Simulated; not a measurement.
# O4H2Mn2, PBE: a self-consistent calculation at fixed positions

Program: an electronic-structure code (development build), plane waves with its own PAW datasets. The cell is a crystal's, with a point defect. It was generated, and needn't be a real material.

## Input

Lengths are in Å, energies in eV and positions fractional. Keys for the starting density, mixing and convergence are left out.

```yaml
crystal:
  lattice:
    - [4.651495, -0.001483, -0.018225]
    - [-0.001286, 4.013849, -0.038153]
    - [-0.01133, -0.02736, 2.894021]
  atoms:
    - { symbol: O, position: [0.521563, 0.217613, 0.982985] }
    - { symbol: H, position: [0.024256, 0.787206, 0.52414] }
    - { symbol: O, position: [0.626083, 0.018625, 0.976226] }
    - { symbol: H, position: [0.133275, 0.992994, 0.516879] }
    - { symbol: O, position: [0.371685, 0.46194, 0.990905] }
    - { symbol: O, position: [0.856251, 0.525768, 0.487302] }
    - { symbol: Mn, position: [0.999301, 0.281901, 0.990089] }
    - { symbol: Mn, position: [0.491, 0.737641, 0.520578] }
kpoints:
  mp_grid: { grid: [4, 5, 6], shift: [0.0, 0.5, 0.0] }
magnetization:
  spin_polarized: false
scf:
  occupations: { method: fermi_dirac }
  lower_state_search: "off"
hamiltonian:
  pseudopotentials: { kind: paw }
  xc: pbe
basis:
  ecutwfc: 420
```

## Result

- Free energy: -10072.7339 eV per cell, -1259.0917 eV per atom (its zero depends on the PAW datasets)
- Energy extrapolated to zero smearing: -10072.6240 eV per cell
- Valence electrons: 56
- k-points at the start of the run: 62
- Spin: not polarised

Electrons near each atom are the smooth valence density's integral over a sphere (radii in Å: O 0.95, H 0.66, Mn 1.40). The spheres may overlap, only waves up to 11 Å⁻¹ are summed, and the values aren't ionic charges.

| Atom | Electrons |
|---|---|
| O 1 | 8.00 |
| H 2 | 0.70 |
| O 3 | 7.55 |
| H 4 | 0.76 |
| O 5 | 6.36 |
| O 6 | 5.84 |
| Mn 7 | 15.66 |
| Mn 8 | 15.99 |

Long-wave Fourier components of the smooth valence density, as its integral over the cell times exp(-iG·r), in electrons:

| h k l | d, Å | Re | Im |
|---|---|---|---|
| 1 0 0 | 4.651 | -7.54 | 3.37 |
| 0 1 0 | 4.013 | -6.30 | -4.56 |
| 1 -1 0 | 3.040 | -4.67 | 17.0 |
| 1 1 0 | 3.038 | -3.97 | -12.5 |
| 0 0 1 | 2.894 | 6.87 | 3.10 |
| 1 0 -1 | 2.466 | 6.29 | 0.15 |
| 1 0 1 | 2.448 | 6.38 | -3.06 |
| 0 1 -1 | 2.369 | 2.81 | -23.7 |
| 0 1 1 | 2.326 | 2.45 | -22.2 |
| 2 0 0 | 2.326 | 20.0 | 2.88 |
| 1 1 -1 | 2.116 | -1.77 | 10.5 |
| 1 -1 1 | 2.106 | -3.18 | 3.97 |
| 1 -1 -1 | 2.086 | 0.31 | 4.43 |
| 1 1 1 | 2.075 | -0.81 | 10.3 |

This state isn't known to be the ground state.
